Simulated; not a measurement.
# N2O8Cu4As2, PBE: a self-consistent calculation at fixed positions

Program: an electronic-structure code (development build), plane waves with its own PAW datasets. The cell is a known structure type with other elements put in, then strained and with its atoms displaced. It was generated, and needn't be a real material.

## Input

Lengths are in Å, energies in eV and positions fractional. Keys for the starting density, mixing and convergence are left out.

```yaml
crystal:
  lattice:
    - [6.443411, 0.051067, -0.045576]
    - [0.048928, 6.257767, -0.008828]
    - [-0.122926, -0.007318, 4.608252]
  atoms:
    - { symbol: "N", position: [0.236502, 0.255162, 0.867722] }
    - { symbol: "N", position: [0.761357, 0.764959, 0.169874] }
    - { symbol: O, position: [0.196904, 0.555928, 0.313151] }
    - { symbol: O, position: [0.810637, 0.041738, 0.68425] }
    - { symbol: O, position: [0.805675, 0.455248, 0.685737] }
    - { symbol: O, position: [0.222961, 0.94394, 0.319998] }
    - { symbol: Cu, position: [0.001774, 0.993054, 0.989171] }
    - { symbol: Cu, position: [0.997256, 0.495873, 0.004206] }
    - { symbol: O, position: [0.45708, 0.757307, 0.660587] }
    - { symbol: O, position: [0.545615, 0.243677, 0.328789] }
    - { symbol: O, position: [0.059636, 0.74388, 0.728975] }
    - { symbol: O, position: [0.944475, 0.25743, 0.260028] }
    - { symbol: Cu, position: [0.281745, 0.252888, 0.373842] }
    - { symbol: Cu, position: [0.737447, 0.754048, 0.647089] }
    - { symbol: As, position: [0.254524, 0.758981, 0.509492] }
    - { symbol: As, position: [0.753737, 0.251547, 0.478592] }
kpoints:
  mp_grid: { grid: [3, 3, 4], shift: [0.5, 0.5, 0.0] }
magnetization:
  spin_polarized: false
scf:
  occupations: { method: fermi_dirac }
  lower_state_search: "off"
hamiltonian:
  pseudopotentials: { kind: paw }
  xc: pbe
basis:
  ecutwfc: 420
```

## Result

- Free energy: -41496.2237 eV per cell, -2593.5140 eV per atom (its zero depends on the PAW datasets)
- Energy extrapolated to zero smearing: -41496.0193 eV per cell
- Valence electrons: 164
- k-points at the start of the run: 19
- Spin: not polarised

Electrons near each atom are the smooth valence density's integral over a sphere (radii in Å: N 1.02, O 0.95, Cu 1.40, As 1.40). The spheres may overlap, only waves up to 11 Å⁻¹ are summed, and the values aren't ionic charges.

| Atom | Electrons |
|---|---|
| N 1 | 4.37 |
| N 2 | 4.36 |
| O 3 | 5.95 |
| O 4 | 5.92 |
| O 5 | 5.93 |
| O 6 | 6.18 |
| Cu 7 | 18.93 |
| Cu 8 | 19.09 |
| O 9 | 6.19 |
| O 10 | 6.15 |
| O 11 | 5.91 |
| O 12 | 5.92 |
| Cu 13 | 19.24 |
| Cu 14 | 19.34 |
| As 15 | 19.66 |
| As 16 | 18.49 |

Long-wave Fourier components of the smooth valence density, as its integral over the cell times exp(-iG·r), in electrons:

| h k l | d, Å | Re | Im |
|---|---|---|---|
| 1 0 0 | 6.439 | 37.5 | -0.04 |
| 0 1 0 | 6.257 | 1.05 | 1.18 |
| 0 0 1 | 4.607 | -22.5 | 0.44 |
| 1 1 0 | 4.523 | -5.67 | 1.12 |
| 1 -1 0 | 4.453 | 2.72 | -1.64 |
| 1 0 -1 | 3.808 | 62.9 | -1.65 |
| 0 1 -1 | 3.715 | 31.6 | -1.71 |
| 0 1 1 | 3.705 | -33.4 | 1.81 |
| 1 0 1 | 3.689 | 9.47 | 4.10 |
| 1 1 -1 | 3.270 | -12.9 | -0.01 |
| 1 -1 -1 | 3.237 | 13.5 | -3.61 |
| 2 0 0 | 3.220 | -25.9 | 6.06 |
| 1 1 1 | 3.187 | -4.34 | -0.66 |
| 1 -1 1 | 3.168 | 5.13 | 5.46 |

This state isn't known to be the ground state.
